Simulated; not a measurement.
# P6Sb2, PBE: a self-consistent calculation at fixed positions

Program: an electronic-structure code (development build), plane waves with its own PAW datasets. The cell is a known structure type with other elements put in, then strained and with its atoms displaced. It was generated, and needn't be a real material.

## Input

Lengths are in Å, energies in eV and positions fractional. Keys for the starting density, mixing and convergence are left out.

```yaml
crystal:
  lattice:
    - [3.666435, 2.076214, 3.569842]
    - [-3.790898, 2.16214, 3.648648]
    - [0.012183, -4.252057, 3.617575]
  atoms:
    - { symbol: P, position: [0.780082, 0.251371, 0.74382] }
    - { symbol: P, position: [0.78473, 0.817906, 0.285398] }
    - { symbol: P, position: [0.215802, 0.811588, 0.799173] }
    - { symbol: P, position: [0.200463, 0.745148, 0.191685] }
    - { symbol: P, position: [0.746826, 0.202046, 0.218564] }
    - { symbol: P, position: [0.199473, 0.221074, 0.73163] }
    - { symbol: Sb, position: [0.232319, 0.255035, 0.25682] }
    - { symbol: Sb, position: [0.743229, 0.73978, 0.760547] }
kpoints:
  mp_grid: { grid: [4, 3, 4], shift: [0.5, 0.0, 0.0] }
magnetization:
  spin_polarized: false
scf:
  occupations: { method: gaussian, width: 0.0285 }
  lower_state_search: "off"
hamiltonian:
  pseudopotentials: { kind: paw }
  xc: pbe
basis:
  ecutwfc: 420
```

## Result

- Free energy: -17501.9314 eV per cell, -2187.7414 eV per atom (its zero depends on the PAW datasets)
- Energy extrapolated to zero smearing: -17501.9307 eV per cell
- Valence electrons: 60
- k-points at the start of the run: 24
- Spin: not polarised

Electrons near each atom are the smooth valence density's integral over a sphere (radii in Å: P 1.39, Sb 1.40). The spheres may overlap, only waves up to 11 Å⁻¹ are summed, and the values aren't ionic charges.

| Atom | Electrons |
|---|---|
| P 1 | 4.34 |
| P 2 | 4.66 |
| P 3 | 4.63 |
| P 4 | 4.60 |
| P 5 | 4.50 |
| P 6 | 4.53 |
| Sb 7 | 13.04 |
| Sb 8 | 13.03 |

Long-wave Fourier components of the smooth valence density, as its integral over the cell times exp(-iG·r), in electrons:

| h k l | d, Å | Re | Im |
|---|---|---|---|
| 0 1 0 | 5.616 | 3.35 | -0.38 |
| 0 0 1 | 5.498 | 2.05 | 0.15 |
| 1 0 0 | 5.445 | 5.20 | 0.38 |
| 0 1 1 | 4.167 | -16.1 | 1.60 |
| 1 0 1 | 4.128 | -16.0 | -1.52 |
| 1 1 0 | 4.121 | -15.5 | -0.90 |
| 0 1 -1 | 3.727 | 15.7 | 2.82 |
| 1 -1 0 | 3.727 | 16.1 | 1.16 |
| 1 0 -1 | 3.654 | 15.6 | 0.67 |
| 1 1 1 | 3.611 | 7.43 | 0.19 |
| 1 -1 1 | 3.099 | 0.48 | -0.34 |
| 1 -1 -1 | 3.072 | -4.04 | -0.86 |
| 1 1 -1 | 3.053 | -2.27 | 0.01 |
| 0 2 0 | 2.808 | -24.4 | 0.22 |

This state isn't known to be the ground state.
